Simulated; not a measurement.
# Sc2CuO2, RPBE: a self-consistent calculation at fixed positions

Program: an electronic-structure code (development build), plane waves with its own PAW datasets. The cell is a known structure type with other elements put in, at an estimated volume. It was generated, and needn't be a real material.

## Input

Lengths are in Å, energies in eV and positions fractional. Keys for the starting density, mixing and convergence are left out.

```yaml
crystal:
  lattice:
    - [0.0, 3.098645, 0.0]
    - [3.963222, 0.0, 0.0]
    - [1.981611, 1.549323, -5.083254]
  atoms:
    - { symbol: Sc, position: [0.2869, 0.7869, 0.4262] }
    - { symbol: Sc, position: [0.7131, 0.2131, 0.5738] }
    - { symbol: Cu, position: [0.0, 0.5, 0.0] }
    - { symbol: O, position: [0.3578, 0.3578, 0.2844] }
    - { symbol: O, position: [0.6422, 0.6422, 0.7156] }
kpoints:
  mp_grid: { grid: [6, 5, 4], shift: [0.0, 0.5, 0.0] }
magnetization:
  spin_polarized: false
scf:
  occupations: { method: gaussian, width: 0.269 }
  lower_state_search: "off"
hamiltonian:
  pseudopotentials: { kind: paw }
  xc: rpbe
basis:
  ecutwfc: 420
```

## Result

- Free energy: -12049.7520 eV per cell, -2409.9504 eV per atom (its zero depends on the PAW datasets)
- Energy extrapolated to zero smearing: -12049.6834 eV per cell
- Valence electrons: 53
- k-points at the start of the run: 62
- Spin: not polarised

Electrons near each atom are the smooth valence density's integral over a sphere (radii in Å: Sc 1.40, Cu 1.40, O 0.95). The spheres may overlap, only waves up to 11 Å⁻¹ are summed, and the values aren't ionic charges.

| Atom | Electrons |
|---|---|
| Sc 1 | 10.31 |
| Sc 2 | 10.31 |
| Cu 3 | 18.52 |
| O 4 | 5.77 |
| O 5 | 5.77 |

Long-wave Fourier components of the smooth valence density, as its integral over the cell times exp(-iG·r), in electrons:

| h k l | d, Å | Re | Im |
|---|---|---|---|
| 0 0 1 | 5.083 | -0.97 | 0.00 |
| 0 1 0 | 3.693 | -18.5 | 0.00 |
| 0 1 1 | 3.693 | -18.5 | 0.00 |
| 1 0 0 | 2.964 | 6.17 | 0.00 |
| 1 0 1 | 2.964 | 6.17 | 0.00 |
| 0 1 2 | 2.576 | -13.5 | 0.00 |
| 0 1 -1 | 2.576 | -13.5 | 0.00 |
| 0 0 2 | 2.542 | 13.0 | 0.00 |
| 1 -1 0 | 2.441 | -15.9 | 0.00 |
| 1 1 1 | 2.441 | -15.9 | 0.00 |
| 1 0 2 | 2.287 | 25.3 | 0.00 |
| 1 0 -1 | 2.287 | 25.3 | 0.00 |
| 1 -1 -1 | 2.200 | -5.35 | 0.00 |
| 1 1 0 | 2.200 | -5.35 | 0.00 |

This state isn't known to be the ground state.
